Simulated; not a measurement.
# Tb10Ti4, PBE: a self-consistent calculation at fixed positions

Program: an electronic-structure code (development build), plane waves with its own PAW datasets. The cell is disordered. It was generated, and needn't be a real material.

## Input

Lengths are in Å, energies in eV and positions fractional. Keys for the starting density, mixing and convergence are left out.

```yaml
crystal:
  lattice:
    - [6.834791, -1.432998, 1.166287]
    - [-0.289386, 7.236641, -0.074218]
    - [0.818491, 0.495946, 7.194081]
  atoms:
    - { symbol: Tb, position: [0.282836, 0.893746, 0.107586] }
    - { symbol: Tb, position: [0.742054, 0.465692, 0.850136] }
    - { symbol: Ti, position: [0.869589, 0.836144, 0.314961] }
    - { symbol: Ti, position: [0.659261, 0.792164, 0.680094] }
    - { symbol: Ti, position: [0.173541, 0.014402, 0.480014] }
    - { symbol: Ti, position: [0.667174, 0.488278, 0.486184] }
    - { symbol: Tb, position: [0.099716, 0.288692, 0.741475] }
    - { symbol: Tb, position: [0.247817, 0.716666, 0.692873] }
    - { symbol: Tb, position: [0.460593, 0.130711, 0.720837] }
    - { symbol: Tb, position: [0.03305, 0.494897, 0.095888] }
    - { symbol: Tb, position: [0.384746, 0.562351, 0.296682] }
    - { symbol: Tb, position: [0.560732, 0.217654, 0.234293] }
    - { symbol: Tb, position: [0.874803, 0.197561, 0.44395] }
    - { symbol: Tb, position: [0.916101, 0.877285, 0.918763] }
kpoints:
  mp_grid: { grid: [3, 3, 3], shift: [0.5, 0.0, 0.0] }
magnetization:
  spin_polarized: false
scf:
  occupations: { method: fermi_dirac }
  lower_state_search: "off"
hamiltonian:
  pseudopotentials: { kind: paw }
  xc: pbe
basis:
  ecutwfc: 420
```

## Result

- Free energy: -109378.4783 eV per cell, -7812.7484 eV per atom (its zero depends on the PAW datasets)
- Energy extrapolated to zero smearing: -109375.1918 eV per cell
- Valence electrons: 238
- k-points at the start of the run: 14
- Spin: not polarised

Electrons near each atom are the smooth valence density's integral over a sphere (radii in Å: Tb 1.40, Ti 1.40). The spheres may overlap, only waves up to 11 Å⁻¹ are summed, and the values aren't ionic charges.

| Atom | Electrons |
|---|---|
| Tb 1 | 17.18 |
| Tb 2 | 17.18 |
| Ti 3 | 10.97 |
| Ti 4 | 10.95 |
| Ti 5 | 11.01 |
| Ti 6 | 11.09 |
| Tb 7 | 17.17 |
| Tb 8 | 17.20 |
| Tb 9 | 17.19 |
| Tb 10 | 17.16 |
| Tb 11 | 17.02 |
| Tb 12 | 17.15 |
| Tb 13 | 17.24 |
| Tb 14 | 17.14 |

Long-wave Fourier components of the smooth valence density, as its integral over the cell times exp(-iG·r), in electrons:

| h k l | d, Å | Re | Im |
|---|---|---|---|
| 0 1 0 | 6.972 | -2.50 | -2.50 |
| 0 0 1 | 6.957 | -7.45 | 9.98 |
| 1 0 0 | 6.594 | 9.14 | -1.87 |
| 1 0 1 | 5.639 | 13.6 | 2.94 |
| 1 -1 0 | 5.589 | -14.7 | -19.3 |
| 0 1 1 | 5.262 | -6.98 | 21.5 |
| 1 -1 1 | 4.684 | -14.7 | -13.6 |
| 0 1 -1 | 4.645 | -5.77 | 12.4 |
| 1 1 0 | 4.259 | 17.4 | -6.19 |
| 1 0 -1 | 4.231 | 15.6 | -11.9 |
| 1 1 1 | 4.136 | -1.24 | -13.6 |
| 1 -1 -1 | 4.090 | -16.0 | -23.7 |
| 1 0 2 | 3.509 | -5.32 | 30.5 |
| 1 -2 0 | 3.489 | 14.9 | -35.3 |

This state isn't known to be the ground state.
